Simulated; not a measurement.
# Zn8Ho4, r2SCAN: a self-consistent calculation at fixed positions

Program: an electronic-structure code (development build), plane waves with its own PAW datasets. The cell is strained, with displaced atoms. It was generated, and needn't be a real material.

## Input

Lengths are in Å, energies in eV and positions fractional. Keys for the starting density, mixing and convergence are left out.

```yaml
crystal:
  lattice:
    - [2.225022, 3.618858, 3.870691]
    - [4.432478, -7.115762, -0.102616]
    - [2.251283, 3.5247, -3.798922]
  atoms:
    - { symbol: Zn, position: [0.60932, 0.469142, 0.346559] }
    - { symbol: Zn, position: [0.233977, 0.021565, 0.825533] }
    - { symbol: Zn, position: [0.944604, 0.221656, 0.537958] }
    - { symbol: Zn, position: [0.377965, 0.80603, 0.107475] }
    - { symbol: Zn, position: [0.834525, 0.023763, 0.157072] }
    - { symbol: Zn, position: [0.275366, 0.455957, 0.600398] }
    - { symbol: Zn, position: [0.555266, 0.193405, 0.917745] }
    - { symbol: Zn, position: [0.184041, 0.785387, 0.393171] }
    - { symbol: Ho, position: [0.160739, 0.388067, 0.066156] }
    - { symbol: Ho, position: [0.632703, 0.800608, 0.584] }
    - { symbol: Ho, position: [0.327227, 0.10615, 0.412079] }
    - { symbol: Ho, position: [0.834227, 0.664689, 0.918063] }
kpoints:
  mp_grid: { grid: [4, 3, 4], shift: [0.0, 0.0, 0.5] }
magnetization:
  spin_polarized: false
scf:
  occupations: { method: gaussian, width: 0.2324 }
  lower_state_search: standard
hamiltonian:
  pseudopotentials: { kind: paw }
  xc: r2scan
basis:
  ecutwfc: 500
```

## Result

- Free energy: -71914.8878 eV per cell, -5992.9073 eV per atom (its zero depends on the PAW datasets)
- Energy extrapolated to zero smearing: -71914.1741 eV per cell
- Valence electrons: 180
- k-points at the start of the run: 24
- Spin: not polarised

Electrons near each atom are the smooth valence density's integral over a sphere (radii in Å: Zn 1.40, Ho 1.40). The spheres may overlap, only waves up to 11 Å⁻¹ are summed, and the values aren't ionic charges.

| Atom | Electrons |
|---|---|
| Zn 1 | 11.43 |
| Zn 2 | 11.88 |
| Zn 3 | 11.60 |
| Zn 4 | 11.94 |
| Zn 5 | 11.41 |
| Zn 6 | 11.63 |
| Zn 7 | 11.71 |
| Zn 8 | 11.98 |
| Ho 9 | 18.89 |
| Ho 10 | 18.96 |
| Ho 11 | 19.16 |
| Ho 12 | 18.89 |

Long-wave Fourier components of the smooth valence density, as its integral over the cell times exp(-iG·r), in electrons:

| h k l | d, Å | Re | Im |
|---|---|---|---|
| 0 1 0 | 7.533 | 9.36 | 1.96 |
| 1 0 0 | 5.409 | -8.68 | -17.4 |
| 0 0 1 | 5.370 | -3.87 | -6.14 |
| 1 -1 0 | 5.286 | 14.1 | 1.68 |
| 0 1 -1 | 5.158 | -3.39 | 2.56 |
| 1 -1 1 | 4.204 | -5.92 | 2.19 |
| 0 1 1 | 3.863 | -13.3 | -0.94 |
| 1 1 0 | 3.840 | -28.2 | -11.0 |
| 1 0 -1 | 3.834 | 24.6 | 6.51 |
| 1 0 1 | 3.788 | 2.19 | 7.70 |
| 0 2 0 | 3.767 | -10.5 | -0.26 |
| 1 -2 0 | 3.710 | -16.3 | -14.0 |
| 0 2 -1 | 3.634 | -5.86 | 8.11 |
| 1 -2 1 | 3.564 | 15.1 | 3.51 |

This state isn't known to be the ground state.
